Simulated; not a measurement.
# Si2CaCu2, r2SCAN: a self-consistent calculation at fixed positions

Program: an electronic-structure code (development build), plane waves with its own PAW datasets. The cell matches entry 7222657 of the Crystallography Open Database, at 0.970 times its volume per atom.

## Input

Lengths are in Å, energies in eV and positions fractional. Keys for the starting density, mixing and convergence are left out.

```yaml
crystal:
  lattice:
    - [0.0, 3.999553, 0.0]
    - [3.999553, 0.0, 0.0]
    - [1.999776, 1.999776, -4.949941]
  atoms:
    - { symbol: Si, position: [0.384, 0.384, 0.232] }
    - { symbol: Si, position: [0.616, 0.616, 0.768] }
    - { symbol: Ca, position: [0.0, 0.0, 0.0] }
    - { symbol: Cu, position: [0.75, 0.25, 0.5] }
    - { symbol: Cu, position: [0.25, 0.75, 0.5] }
kpoints:
  mp_grid: { grid: [5, 5, 4], shift: [0.5, 0.5, 0.5] }
magnetization:
  spin_polarized: false
scf:
  occupations: { method: fermi_dirac }
  lower_state_search: "off"
hamiltonian:
  pseudopotentials: { kind: paw }
  xc: r2scan
basis:
  ecutwfc: 500
```

## Result

- Free energy: -16364.4445 eV per cell, -3272.8889 eV per atom (its zero depends on the PAW datasets)
- Energy extrapolated to zero smearing: -16364.4196 eV per cell
- Valence electrons: 56
- k-points at the start of the run: 30
- Spin: not polarised

Electrons near each atom are the smooth valence density's integral over a sphere (radii in Å: Si 1.40, Ca 1.40, Cu 1.40). The spheres may overlap, only waves up to 11 Å⁻¹ are summed, and the values aren't ionic charges.

| Atom | Electrons |
|---|---|
| Si 1 | 3.61 |
| Si 2 | 3.61 |
| Ca 3 | 8.54 |
| Cu 4 | 18.73 |
| Cu 5 | 18.73 |

Long-wave Fourier components of the smooth valence density, as its integral over the cell times exp(-iG·r), in electrons:

| h k l | d, Å | Re | Im |
|---|---|---|---|
| 0 0 1 | 4.950 | -25.8 | 0.00 |
| 0 1 0 | 3.708 | 3.95 | 0.00 |
| 0 1 1 | 3.708 | 3.94 | 0.00 |
| 1 0 0 | 3.708 | 3.95 | 0.00 |
| 1 0 1 | 3.708 | 3.94 | 0.00 |
| 1 1 1 | 2.828 | -21.3 | 0.00 |
| 1 -1 0 | 2.828 | -21.3 | 0.00 |
| 0 1 2 | 2.545 | 5.45 | 0.00 |
| 0 1 -1 | 2.545 | 5.44 | 0.00 |
| 1 0 2 | 2.545 | 5.45 | 0.00 |
| 1 0 -1 | 2.545 | 5.44 | 0.00 |
| 0 0 2 | 2.475 | 30.0 | 0.00 |
| 1 1 0 | 2.456 | 31.0 | 0.00 |
| 1 1 2 | 2.456 | 31.0 | 0.00 |

This state isn't known to be the ground state.
